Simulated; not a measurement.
# Ho2Cs2Se6Zn2, PBE: a self-consistent calculation at fixed positions

Program: an electronic-structure code (development build), plane waves with its own PAW datasets. The cell matches entry 4317673 of the Crystallography Open Database, at 1.000 times its volume per atom.

## Input

Lengths are in Å, energies in eV and positions fractional. Keys for the starting density, mixing and convergence are left out.

```yaml
crystal:
  lattice:
    - [4.127843, 0.0, 0.0]
    - [2.063922, -7.907658, 0.0]
    - [0.0, 0.0, -10.898307]
  atoms:
    - { symbol: Ho, position: [0.0, 0.0, 0.0] }
    - { symbol: Ho, position: [0.0, 0.0, 0.5] }
    - { symbol: Cs, position: [0.74104, 0.51792, 0.75] }
    - { symbol: Cs, position: [0.25896, 0.48208, 0.25] }
    - { symbol: Se, position: [0.38157, 0.23686, 0.94264] }
    - { symbol: Se, position: [0.61843, 0.76314, 0.44264] }
    - { symbol: Se, position: [0.61843, 0.76314, 0.05736] }
    - { symbol: Se, position: [0.38157, 0.23686, 0.55736] }
    - { symbol: Se, position: [0.05452, 0.89096, 0.75] }
    - { symbol: Se, position: [0.94548, 0.10904, 0.25] }
    - { symbol: Zn, position: [0.45965, 0.0807, 0.75] }
    - { symbol: Zn, position: [0.54035, 0.9193, 0.25] }
kpoints:
  mp_grid: { grid: [5, 3, 2], shift: [0.5, 0.5, 0.0] }
magnetization:
  spin_polarized: false
scf:
  occupations: { method: fermi_dirac }
  lower_state_search: "off"
hamiltonian:
  pseudopotentials: { kind: paw }
  xc: pbe
basis:
  ecutwfc: 420
```

## Result

- Free energy: -73443.9115 eV per cell, -6120.3260 eV per atom (its zero depends on the PAW datasets)
- Energy extrapolated to zero smearing: -73443.2027 eV per cell
- Valence electrons: 180
- k-points at the start of the run: 16
- Spin: not polarised

Electrons near each atom are the smooth valence density's integral over a sphere (radii in Å: Ho 1.40, Cs 1.40, Se 1.40, Zn 1.40). The spheres may overlap, only waves up to 11 Å⁻¹ are summed, and the values aren't ionic charges.

| Atom | Electrons |
|---|---|
| Ho 1 | 18.89 |
| Ho 2 | 18.89 |
| Cs 3 | 6.67 |
| Cs 4 | 6.67 |
| Se 5 | 15.07 |
| Se 6 | 15.07 |
| Se 7 | 15.07 |
| Se 8 | 15.07 |
| Se 9 | 15.11 |
| Se 10 | 15.11 |
| Zn 11 | 11.35 |
| Zn 12 | 11.35 |

Long-wave Fourier components of the smooth valence density, as its integral over the cell times exp(-iG·r), in electrons:

| h k l | d, Å | Re | Im |
|---|---|---|---|
| 0 1 0 | 7.908 | 71.8 | 0.00 |
| 0 1 1 | 6.400 | 11.2 | 0.00 |
| 0 1 -1 | 6.400 | -11.2 | 0.00 |
| 0 0 2 | 5.449 | 16.6 | 0.00 |
| 0 1 2 | 4.487 | 9.12 | 0.00 |
| 0 1 -2 | 4.487 | 9.12 | 0.00 |
| 1 0 0 | 3.994 | -0.80 | 0.00 |
| 1 1 0 | 3.994 | -0.80 | 0.00 |
| 0 2 0 | 3.954 | 5.55 | 0.00 |
| 1 0 1 | 3.750 | 16.2 | 0.00 |
| 1 0 -1 | 3.750 | -16.2 | 0.00 |
| 1 1 1 | 3.750 | -16.2 | 0.00 |
| 1 1 -1 | 3.750 | 16.2 | 0.00 |
| 0 2 1 | 3.717 | -3.65 | 0.00 |

This state isn't known to be the ground state.
